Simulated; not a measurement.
# Te2LiPK2, PBE: a self-consistent calculation at fixed positions

Program: an electronic-structure code (development build), plane waves with its own PAW datasets. The cell is a crystal's, with a point defect. It was generated, and needn't be a real material.

## Input

Lengths are in Å, energies in eV and positions fractional. Keys for the starting density, mixing and convergence are left out.

```yaml
crystal:
  lattice:
    - [4.978881, 0.000285, 0.000309]
    - [0.000285, 4.976089, 0.001718]
    - [0.000493, 0.002739, 7.937144]
  atoms:
    - { symbol: Te, position: [0.230165, 0.238897, 0.178309] }
    - { symbol: Te, position: [0.77578, 0.725339, 0.816823] }
    - { symbol: Li, position: [0.850229, 0.263547, 0.025297] }
    - { symbol: P, position: [0.194112, 0.797031, 0.014125] }
    - { symbol: K, position: [0.230272, 0.295293, 0.660829] }
    - { symbol: K, position: [0.763697, 0.751524, 0.332636] }
kpoints:
  mp_grid: { grid: [4, 4, 3], shift: [0.5, 0.0, 0.0] }
magnetization:
  spin_polarized: false
scf:
  occupations: { method: methfessel_paxton, width: 0.0448 }
  lower_state_search: "off"
hamiltonian:
  pseudopotentials: { kind: paw }
  xc: pbe
total_charge: 1
basis:
  ecutwfc: 420
```

## Result

- Free energy: -18003.7648 eV per cell, -3000.6275 eV per atom (its zero depends on the PAW datasets)
- Energy extrapolated to zero smearing: -18003.7648 eV per cell
- Valence electrons: 57
- k-points at the start of the run: 24
- Spin: not polarised

Electrons near each atom are the smooth valence density's integral over a sphere (radii in Å: Te 1.40, Li 1.40, P 1.39, K 1.40). The spheres may overlap, only waves up to 11 Å⁻¹ are summed, and the values aren't ionic charges.

| Atom | Electrons |
|---|---|
| Te 1 | 14.14 |
| Te 2 | 14.03 |
| Li 3 | 2.87 |
| P 4 | 4.15 |
| K 5 | 7.79 |
| K 6 | 7.79 |

Long-wave Fourier components of the smooth valence density, as its integral over the cell times exp(-iG·r), in electrons:

| h k l | d, Å | Re | Im |
|---|---|---|---|
| 0 0 1 | 7.937 | 11.2 | -0.77 |
| 1 0 0 | 4.979 | 7.79 | -1.38 |
| 0 1 0 | 4.976 | -2.15 | 1.07 |
| 1 0 1 | 4.218 | -7.56 | -0.90 |
| 1 0 -1 | 4.218 | 13.5 | -1.46 |
| 0 1 1 | 4.217 | -9.75 | -3.68 |
| 0 1 -1 | 4.215 | 12.0 | 4.42 |
| 0 0 2 | 3.969 | -16.2 | -1.83 |
| 1 1 0 | 3.520 | -28.7 | -1.72 |
| 1 -1 0 | 3.519 | 28.1 | -1.25 |
| 1 1 1 | 3.218 | -1.73 | -3.25 |
| 1 -1 -1 | 3.218 | -1.54 | -1.65 |
| 1 1 -1 | 3.217 | 2.86 | -2.15 |
| 1 -1 1 | 3.217 | 0.93 | -2.54 |

This state isn't known to be the ground state.
